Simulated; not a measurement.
# CsTa3O10Ca2, a composed functional: a self-consistent calculation at fixed positions

Program: an electronic-structure code (development build), plane waves with its own PAW datasets. The cell is strained, with displaced atoms. It was generated, and needn't be a real material.

## Input

Lengths are in Å, energies in eV and positions fractional. Keys for the starting density, mixing and convergence are left out.

```yaml
crystal:
  lattice:
    - [3.88041081, -0.00398681, -0.01830661]
    - [-0.00398681, 3.89367637, -0.00187469]
    - [-0.07223294, -0.00739701, 15.27906342]
  atoms:
    - { symbol: Cs, position: [0.49889731, 0.49261265, 0.50023163] }
    - { symbol: Ta, position: [0.99674007, 0.00488805, 0.00136105] }
    - { symbol: Ta, position: [0.00382812, 0.00444684, 0.27844675] }
    - { symbol: Ta, position: [0.00414252, 0.00108205, 0.72172077] }
    - { symbol: O, position: [0.999563, 0.50135161, 0.25439311] }
    - { symbol: O, position: [0.50272538, 0.9989608, 0.25487282] }
    - { symbol: O, position: [0.99537995, 0.50175594, 0.74458599] }
    - { symbol: O, position: [0.50036112, 0.00254159, 0.74512916] }
    - { symbol: O, position: [0.0036219, 0.00128488, 0.12491568] }
    - { symbol: O, position: [0.00080428, 0.99495119, 0.87469418] }
    - { symbol: O, position: [0.00242513, 0.00644732, 0.38957159] }
    - { symbol: O, position: [0.99522147, 0.99830591, 0.60913778] }
    - { symbol: Ca, position: [0.5049266, 0.49672873, 0.14488594] }
    - { symbol: Ca, position: [0.50014515, 0.50569893, 0.8533013] }
    - { symbol: O, position: [0.00018443, 0.50495721, 0.99906422] }
    - { symbol: O, position: [0.49616975, 0.99264964, 0.00106211] }
kpoints:
  mp_grid: { grid: [5, 5, 2], shift: [0.0, 0.5, 0.5] }
magnetization:
  spin_polarized: false
scf:
  occupations: { method: fermi_dirac }
  lower_state_search: "off"
hamiltonian:
  pseudopotentials: { kind: paw }
  xc: { exchange: { rpbe: 0.59, b88: 0.41 }, correlation: lyp }
basis:
  ecutwfc: 420
```

## Result

- Free energy: -44872.0259 eV per cell, -2804.5016 eV per atom (its zero depends on the PAW datasets)
- Energy extrapolated to zero smearing: -44872.0259 eV per cell
- Valence electrons: 128
- k-points at the start of the run: 25
- Spin: not polarised

Electrons near each atom are the smooth valence density's integral over a sphere (radii in Å: Cs 1.40, Ta 1.40, O 0.95, Ca 1.40). The spheres may overlap, only waves up to 11 Å⁻¹ are summed, and the values aren't ionic charges.

| Atom | Electrons |
|---|---|
| Cs 1 | 6.70 |
| Ta 2 | 12.38 |
| Ta 3 | 12.44 |
| Ta 4 | 12.36 |
| O 5 | 5.84 |
| O 6 | 5.85 |
| O 7 | 5.84 |
| O 8 | 5.85 |
| O 9 | 5.80 |
| O 10 | 5.78 |
| O 11 | 5.85 |
| O 12 | 5.83 |
| Ca 13 | 8.36 |
| Ca 14 | 8.37 |
| O 15 | 5.86 |
| O 16 | 5.87 |

Long-wave Fourier components of the smooth valence density, as its integral over the cell times exp(-iG·r), in electrons:

| h k l | d, Å | Re | Im |
|---|---|---|---|
| 0 0 1 | 15.278 | 21.7 | -0.05 |
| 0 0 2 | 7.639 | -16.5 | -0.30 |
| 0 0 3 | 5.093 | 9.96 | -0.43 |
| 0 1 0 | 3.894 | 27.4 | -0.22 |
| 1 0 0 | 3.880 | 27.4 | 0.01 |
| 0 0 4 | 3.820 | 23.9 | -0.69 |
| 0 1 -1 | 3.774 | 1.52 | 0.86 |
| 0 1 1 | 3.772 | 0.15 | 0.47 |
| 1 0 -1 | 3.769 | 0.93 | 0.17 |
| 1 0 1 | 3.752 | 0.73 | 0.02 |
| 1 0 -2 | 3.473 | -5.54 | 0.05 |
| 0 1 -2 | 3.470 | -4.98 | 0.23 |
| 0 1 2 | 3.468 | -5.46 | 0.00 |
| 1 0 2 | 3.446 | -4.85 | 0.08 |

This state isn't known to be the ground state.
